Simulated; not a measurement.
# Sn2Cu2Se10Rb2, r2SCAN: a self-consistent calculation at fixed positions

Program: an electronic-structure code (development build), plane waves with its own PAW datasets. The cell is a known structure type with other elements put in, at an estimated volume. It was generated, and needn't be a real material.

## Input

Lengths are in Å, energies in eV and positions fractional. Keys for the starting density, mixing and convergence are left out.

```yaml
crystal:
  lattice:
    - [6.35245, 0.0, 0.0]
    - [0.0, 7.382577, 0.0]
    - [-1.943141, 0.0, 8.926996]
  atoms:
    - { symbol: Sn, position: [0.5, 0.0, 0.5] }
    - { symbol: Sn, position: [0.5, 0.5, 0.5] }
    - { symbol: Cu, position: [0.1108, 0.25, 0.6099] }
    - { symbol: Cu, position: [0.8892, 0.75, 0.3901] }
    - { symbol: Se, position: [0.724, 0.25, 0.6359] }
    - { symbol: Se, position: [0.276, 0.75, 0.3641] }
    - { symbol: Se, position: [0.7088, 0.25, 0.8933] }
    - { symbol: Se, position: [0.2912, 0.75, 0.1067] }
    - { symbol: Se, position: [0.0432, 0.75, 0.6597] }
    - { symbol: Se, position: [0.9568, 0.25, 0.3403] }
    - { symbol: Se, position: [0.3115, 0.9874, 0.7129] }
    - { symbol: Se, position: [0.6885, 0.4874, 0.2871] }
    - { symbol: Se, position: [0.6885, 0.0126, 0.2871] }
    - { symbol: Se, position: [0.3115, 0.5126, 0.7129] }
    - { symbol: Rb, position: [0.2553, 0.25, 0.0493] }
    - { symbol: Rb, position: [0.7447, 0.75, 0.9507] }
kpoints:
  mp_grid: { grid: [3, 3, 2], shift: [0.5, 0.0, 0.5] }
magnetization:
  spin_polarized: false
scf:
  occupations: { method: fermi_dirac }
  lower_state_search: "off"
hamiltonian:
  pseudopotentials: { kind: paw }
  xc: r2scan
basis:
  ecutwfc: 500
```

## Result

- Free energy: -86678.4286 eV per cell, -5417.4018 eV per atom (its zero depends on the PAW datasets)
- Energy extrapolated to zero smearing: -86678.3498 eV per cell
- Valence electrons: 244
- k-points at the start of the run: 6
- Spin: not polarised

Electrons near each atom are the smooth valence density's integral over a sphere (radii in Å: Sn 1.40, Cu 1.40, Se 1.40, Rb 1.40). The spheres may overlap, only waves up to 11 Å⁻¹ are summed, and the values aren't ionic charges.

| Atom | Electrons |
|---|---|
| Sn 1 | 12.49 |
| Sn 2 | 12.49 |
| Cu 3 | 18.60 |
| Cu 4 | 18.60 |
| Se 5 | 15.25 |
| Se 6 | 15.25 |
| Se 7 | 14.95 |
| Se 8 | 14.95 |
| Se 9 | 15.02 |
| Se 10 | 15.02 |
| Se 11 | 15.13 |
| Se 12 | 15.13 |
| Se 13 | 15.13 |
| Se 14 | 15.13 |
| Rb 15 | 7.45 |
| Rb 16 | 7.45 |

Long-wave Fourier components of the smooth valence density, as its integral over the cell times exp(-iG·r), in electrons:

| h k l | d, Å | Re | Im |
|---|---|---|---|
| 0 0 1 | 8.927 | -65.2 | 0.00 |
| 1 0 0 | 6.207 | -3.35 | 0.00 |
| 1 0 -1 | 5.696 | -39.5 | 0.00 |
| 0 1 1 | 5.689 | 28.8 | 0.00 |
| 0 1 -1 | 5.689 | -28.8 | 0.00 |
| 1 1 0 | 4.751 | 29.4 | 0.00 |
| 1 -1 0 | 4.751 | -29.4 | 0.00 |
| 1 0 1 | 4.653 | 17.7 | 0.00 |
| 1 1 -1 | 4.510 | 14.2 | 0.00 |
| 1 -1 -1 | 4.510 | -14.2 | 0.00 |
| 0 0 2 | 4.463 | -18.4 | 0.00 |
| 1 0 -2 | 4.056 | 43.8 | 0.00 |
| 1 1 1 | 3.937 | -6.05 | 0.00 |
| 1 -1 1 | 3.937 | 6.05 | 0.00 |

This state isn't known to be the ground state.
